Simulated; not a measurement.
# Fe4Sb2O8, a composed functional: a self-consistent calculation at fixed positions

Program: an electronic-structure code (development build), plane waves with its own PAW datasets. The cell is a known structure type with other elements put in, at an estimated volume. It was generated, and needn't be a real material.

## Input

Lengths are in Å, energies in eV and positions fractional. Keys for the starting density, mixing and convergence are left out.

```yaml
crystal:
  lattice:
    - [0.0, 4.31913133, 4.31913133]
    - [4.31913133, 0.0, 4.31913133]
    - [4.31913133, 4.31913133, 0.0]
  atoms:
    - { symbol: Fe, position: [0.625, 0.625, 0.625] }
    - { symbol: Fe, position: [0.125, 0.625, 0.625] }
    - { symbol: Fe, position: [0.625, 0.625, 0.125] }
    - { symbol: Fe, position: [0.625, 0.125, 0.625] }
    - { symbol: Sb, position: [0.0, 0.0, 0.0] }
    - { symbol: Sb, position: [0.25, 0.25, 0.25] }
    - { symbol: O, position: [0.3658, 0.3658, 0.3658] }
    - { symbol: O, position: [0.3474, 0.8842, 0.8842] }
    - { symbol: O, position: [0.3658, 0.3658, 0.9026] }
    - { symbol: O, position: [0.8842, 0.3474, 0.8842] }
    - { symbol: O, position: [0.9026, 0.3658, 0.3658] }
    - { symbol: O, position: [0.8842, 0.8842, 0.8842] }
    - { symbol: O, position: [0.3658, 0.9026, 0.3658] }
    - { symbol: O, position: [0.8842, 0.8842, 0.3474] }
kpoints:
  mp_grid: { grid: [4, 4, 4], shift: [0.0, 0.0, 0.0] }
magnetization:
  spin_polarized: false
scf:
  occupations: { method: fermi_dirac }
  lower_state_search: "off"
hamiltonian:
  pseudopotentials: { kind: paw }
  xc: { exchange: rpbe, correlation: none }
basis:
  ecutwfc: 420
```

## Result

- Free energy: -35118.2686 eV per cell, -2508.4478 eV per atom (its zero depends on the PAW datasets)
- Energy extrapolated to zero smearing: -35118.0075 eV per cell
- Valence electrons: 142
- k-points at the start of the run: 8
- Spin: not polarised

Electrons near each atom are the smooth valence density's integral over a sphere (radii in Å: Fe 1.40, Sb 1.40, O 0.95). The spheres may overlap, only waves up to 11 Å⁻¹ are summed, and the values aren't ionic charges.

| Atom | Electrons |
|---|---|
| Fe 1 | 15.28 |
| Fe 2 | 15.28 |
| Fe 3 | 15.28 |
| Fe 4 | 15.28 |
| Sb 5 | 15.63 |
| Sb 6 | 15.63 |
| O 7 | 5.88 |
| O 8 | 5.88 |
| O 9 | 5.88 |
| O 10 | 5.88 |
| O 11 | 5.88 |
| O 12 | 5.88 |
| O 13 | 5.88 |
| O 14 | 5.88 |

Long-wave Fourier components of the smooth valence density, as its integral over the cell times exp(-iG·r), in electrons:

| h k l | d, Å | Re | Im |
|---|---|---|---|
| 0 0 1 | 4.987 | -5.26 | 5.26 |
| 0 1 0 | 4.987 | -5.26 | 5.26 |
| 1 0 0 | 4.987 | -5.26 | 5.26 |
| 1 1 1 | 4.987 | -5.26 | -5.26 |
| 1 2 1 | 3.054 | 18.2 | 0.00 |
| 2 1 1 | 3.054 | 18.2 | 0.00 |
| 0 1 -1 | 3.054 | 18.2 | 0.00 |
| 1 0 -1 | 3.054 | 18.2 | 0.00 |
| 1 1 2 | 3.054 | 18.2 | 0.00 |
| 1 -1 0 | 3.054 | 18.2 | 0.00 |
| 0 1 2 | 2.604 | 23.3 | 23.3 |
| 0 2 1 | 2.604 | 23.3 | 23.3 |
| 1 0 2 | 2.604 | 23.3 | 23.3 |
| 1 2 2 | 2.604 | 23.3 | -23.3 |

This state isn't known to be the ground state.
